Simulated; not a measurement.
# Ho2As2Rh8, r2SCAN: a self-consistent calculation at fixed positions

Program: an electronic-structure code (development build), plane waves with its own PAW datasets. The cell is disordered. It was generated, and needn't be a real material.

## Input

Lengths are in Å, energies in eV and positions fractional. Keys for the starting density, mixing and convergence are left out.

```yaml
crystal:
  lattice:
    - [6.967898, -0.475065, 1.08376]
    - [-0.558125, 5.457759, -0.748019]
    - [-0.42443, -0.560679, 5.301543]
  atoms:
    - { symbol: Ho, position: [0.923936, 0.011229, 0.421453] }
    - { symbol: Ho, position: [0.291334, 0.043589, 0.710445] }
    - { symbol: As, position: [0.952685, 0.506836, 0.133024] }
    - { symbol: As, position: [0.877362, 0.784135, 0.927754] }
    - { symbol: Rh, position: [0.717311, 0.133834, 0.056597] }
    - { symbol: Rh, position: [0.019912, 0.536799, 0.567408] }
    - { symbol: Rh, position: [0.603578, 0.786085, 0.680668] }
    - { symbol: Rh, position: [0.254272, 0.549967, 0.900714] }
    - { symbol: Rh, position: [0.651325, 0.334421, 0.519446] }
    - { symbol: Rh, position: [0.376918, 0.146505, 0.225031] }
    - { symbol: Rh, position: [0.349361, 0.604, 0.355595] }
    - { symbol: Rh, position: [0.587467, 0.503601, 0.990253] }
kpoints:
  mp_grid: { grid: [3, 4, 4], shift: [0.0, 0.5, 0.5] }
magnetization:
  spin_polarized: false
scf:
  occupations: { method: fermi_dirac, width: 0.0172 }
  lower_state_search: standard
hamiltonian:
  pseudopotentials: { kind: paw }
  xc: r2scan
basis:
  ecutwfc: 500
```

## Result

- Free energy: -83706.0604 eV per cell, -6975.5050 eV per atom (its zero depends on the PAW datasets)
- Energy extrapolated to zero smearing: -83706.0376 eV per cell
- Valence electrons: 208
- k-points at the start of the run: 24
- Spin: not polarised

Electrons near each atom are the smooth valence density's integral over a sphere (radii in Å: Ho 1.40, As 1.40, Rh 1.40). The spheres may overlap, only waves up to 11 Å⁻¹ are summed, and the values aren't ionic charges.

| Atom | Electrons |
|---|---|
| Ho 1 | 19.14 |
| Ho 2 | 19.11 |
| As 3 | 14.69 |
| As 4 | 14.93 |
| Rh 5 | 16.72 |
| Rh 6 | 16.66 |
| Rh 7 | 16.59 |
| Rh 8 | 16.49 |
| Rh 9 | 16.47 |
| Rh 10 | 16.39 |
| Rh 11 | 16.47 |
| Rh 12 | 16.68 |

Long-wave Fourier components of the smooth valence density, as its integral over the cell times exp(-iG·r), in electrons:

| h k l | d, Å | Re | Im |
|---|---|---|---|
| 1 0 0 | 6.938 | -8.00 | 8.39 |
| 0 1 0 | 5.308 | -15.0 | 3.33 |
| 0 0 1 | 5.201 | -0.33 | 4.25 |
| 1 -1 0 | 4.619 | -3.14 | -7.19 |
| 1 0 1 | 4.244 | -3.03 | 2.72 |
| 0 1 -1 | 4.203 | 8.41 | 0.74 |
| 1 0 -1 | 4.085 | -10.9 | 13.1 |
| 1 1 0 | 3.903 | 2.16 | 18.2 |
| 1 -1 1 | 3.899 | 5.78 | 2.15 |
| 2 0 0 | 3.469 | -5.09 | 19.4 |
| 0 1 1 | 3.365 | -32.7 | 6.48 |
| 1 1 -1 | 3.352 | -24.3 | 28.8 |
| 2 -1 0 | 3.166 | -12.1 | 11.1 |
| 1 -1 -1 | 3.133 | -1.53 | -9.25 |

This state isn't known to be the ground state.
